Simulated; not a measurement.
# Zr2N2, PBE: a self-consistent calculation at fixed positions

Program: an electronic-structure code (development build), plane waves with its own PAW datasets. The cell is disordered. It was generated, and needn't be a real material.

## Input

Lengths are in Å, energies in eV and positions fractional. Keys for the starting density, mixing and convergence are left out.

```yaml
crystal:
  lattice:
    - [3.056431, -0.076205, -0.338795]
    - [0.809986, 3.992731, 0.504203]
    - [-0.570239, -0.311946, 3.959082]
  atoms:
    - { symbol: Zr, position: [0.203027, 0.127139, 0.294697] }
    - { symbol: Zr, position: [0.754012, 0.516794, 0.699359] }
    - { symbol: "N", position: [0.01068, 0.986825, 0.756944] }
    - { symbol: "N", position: [0.621055, 0.970829, 0.947822] }
kpoints:
  mp_grid: { grid: [6, 5, 5], shift: [0.5, 0.0, 0.5] }
magnetization:
  spin_polarized: false
scf:
  occupations: { method: fermi_dirac }
  lower_state_search: "off"
hamiltonian:
  pseudopotentials: { kind: paw }
  xc: pbe
basis:
  ecutwfc: 420
```

## Result

- Free energy: -9133.1838 eV per cell, -2283.2960 eV per atom (its zero depends on the PAW datasets)
- Energy extrapolated to zero smearing: -9133.1462 eV per cell
- Valence electrons: 34
- k-points at the start of the run: 75
- Spin: not polarised

Electrons near each atom are the smooth valence density's integral over a sphere (radii in Å: Zr 1.40, N 1.02). The spheres may overlap, only waves up to 11 Å⁻¹ are summed, and the values aren't ionic charges.

| Atom | Electrons |
|---|---|
| Zr 1 | 10.73 |
| Zr 2 | 10.65 |
| N 3 | 5.14 |
| N 4 | 5.07 |

Long-wave Fourier components of the smooth valence density, as its integral over the cell times exp(-iG·r), in electrons:

| h k l | d, Å | Re | Im |
|---|---|---|---|
| 0 1 0 | 4.046 | 5.37 | -3.79 |
| 0 0 1 | 3.880 | -0.69 | 5.00 |
| 1 0 0 | 2.938 | 2.81 | 2.23 |
| 0 1 1 | 2.887 | -1.10 | -3.44 |
| 0 1 -1 | 2.721 | 8.25 | 6.00 |
| 1 0 -1 | 2.695 | 7.72 | 0.77 |
| 1 1 0 | 2.593 | -2.57 | -7.66 |
| 1 1 -1 | 2.369 | -1.27 | 0.30 |
| 1 -1 0 | 2.207 | 4.69 | -3.95 |
| 1 -1 -1 | 2.134 | -3.72 | 4.20 |
| 1 0 1 | 2.099 | -8.65 | 2.27 |
| 0 2 0 | 2.023 | 7.03 | -2.84 |
| 1 1 1 | 1.992 | -1.07 | 5.25 |
| 0 0 2 | 1.940 | -5.28 | 1.02 |

This state isn't known to be the ground state.
